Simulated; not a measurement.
# Hg4Na4Cd4, PBE: a self-consistent calculation at fixed positions

Program: an electronic-structure code (development build), plane waves with its own PAW datasets. The cell is a known structure type with other elements put in, then strained and with its atoms displaced. It was generated, and needn't be a real material.

## Input

Lengths are in Å, energies in eV and positions fractional. Keys for the starting density, mixing and convergence are left out.

```yaml
crystal:
  lattice:
    - [7.816073, 0.030841, -0.008893]
    - [0.018425, 4.645223, 0.061244]
    - [-0.009659, 0.111336, 8.431469]
  atoms:
    - { symbol: Hg, position: [0.265712, 0.206942, 0.896657] }
    - { symbol: Hg, position: [0.256057, 0.76723, 0.394446] }
    - { symbol: Hg, position: [0.751903, 0.264376, 0.607967] }
    - { symbol: Hg, position: [0.741141, 0.729897, 0.099546] }
    - { symbol: Na, position: [0.03528, 0.254649, 0.193919] }
    - { symbol: Na, position: [0.452533, 0.74974, 0.679312] }
    - { symbol: Na, position: [0.516463, 0.254544, 0.300996] }
    - { symbol: Na, position: [0.967398, 0.800584, 0.794956] }
    - { symbol: Cd, position: [0.143655, 0.323158, 0.545079] }
    - { symbol: Cd, position: [0.332362, 0.77087, 0.051865] }
    - { symbol: Cd, position: [0.670467, 0.264266, 0.937019] }
    - { symbol: Cd, position: [0.845348, 0.76655, 0.441553] }
kpoints:
  mp_grid: { grid: [3, 4, 2], shift: [0.5, 0.5, 0.0] }
magnetization:
  spin_polarized: false
scf:
  occupations: { method: fermi_dirac }
  lower_state_search: "off"
hamiltonian:
  pseudopotentials: { kind: paw }
  xc: pbe
basis:
  ecutwfc: 420
```

## Result

- Free energy: -94218.1095 eV per cell, -7851.5091 eV per atom (its zero depends on the PAW datasets)
- Energy extrapolated to zero smearing: -94218.0016 eV per cell
- Valence electrons: 196
- k-points at the start of the run: 12
- Spin: not polarised

Electrons near each atom are the smooth valence density's integral over a sphere (radii in Å: Hg 1.40, Na 1.40, Cd 1.40). The spheres may overlap, only waves up to 11 Å⁻¹ are summed, and the values aren't ionic charges.

| Atom | Electrons |
|---|---|
| Hg 1 | 18.69 |
| Hg 2 | 18.67 |
| Hg 3 | 18.63 |
| Hg 4 | 18.63 |
| Na 5 | 8.26 |
| Na 6 | 8.28 |
| Na 7 | 8.25 |
| Na 8 | 8.27 |
| Cd 9 | 18.78 |
| Cd 10 | 18.85 |
| Cd 11 | 18.77 |
| Cd 12 | 18.73 |

Long-wave Fourier components of the smooth valence density, as its integral over the cell times exp(-iG·r), in electrons:

| h k l | d, Å | Re | Im |
|---|---|---|---|
| 0 0 1 | 8.429 | -0.72 | 0.10 |
| 1 0 0 | 7.816 | 0.60 | -0.74 |
| 1 0 -1 | 5.738 | -23.9 | 0.57 |
| 1 0 1 | 5.724 | -30.1 | 0.45 |
| 0 1 0 | 4.644 | -0.45 | 1.62 |
| 0 0 2 | 4.215 | 43.1 | 1.77 |
| 0 1 1 | 4.114 | 38.4 | -1.20 |
| 0 1 -1 | 4.023 | -22.0 | -2.32 |
| 1 1 0 | 4.006 | 1.96 | -4.97 |
| 1 -1 0 | 3.978 | -5.66 | -4.31 |
| 2 0 0 | 3.908 | -58.7 | 4.81 |
| 1 0 -2 | 3.713 | -18.5 | 0.03 |
| 1 0 2 | 3.706 | 21.0 | -1.90 |
| 1 1 1 | 3.649 | 0.66 | -5.31 |

This state isn't known to be the ground state.
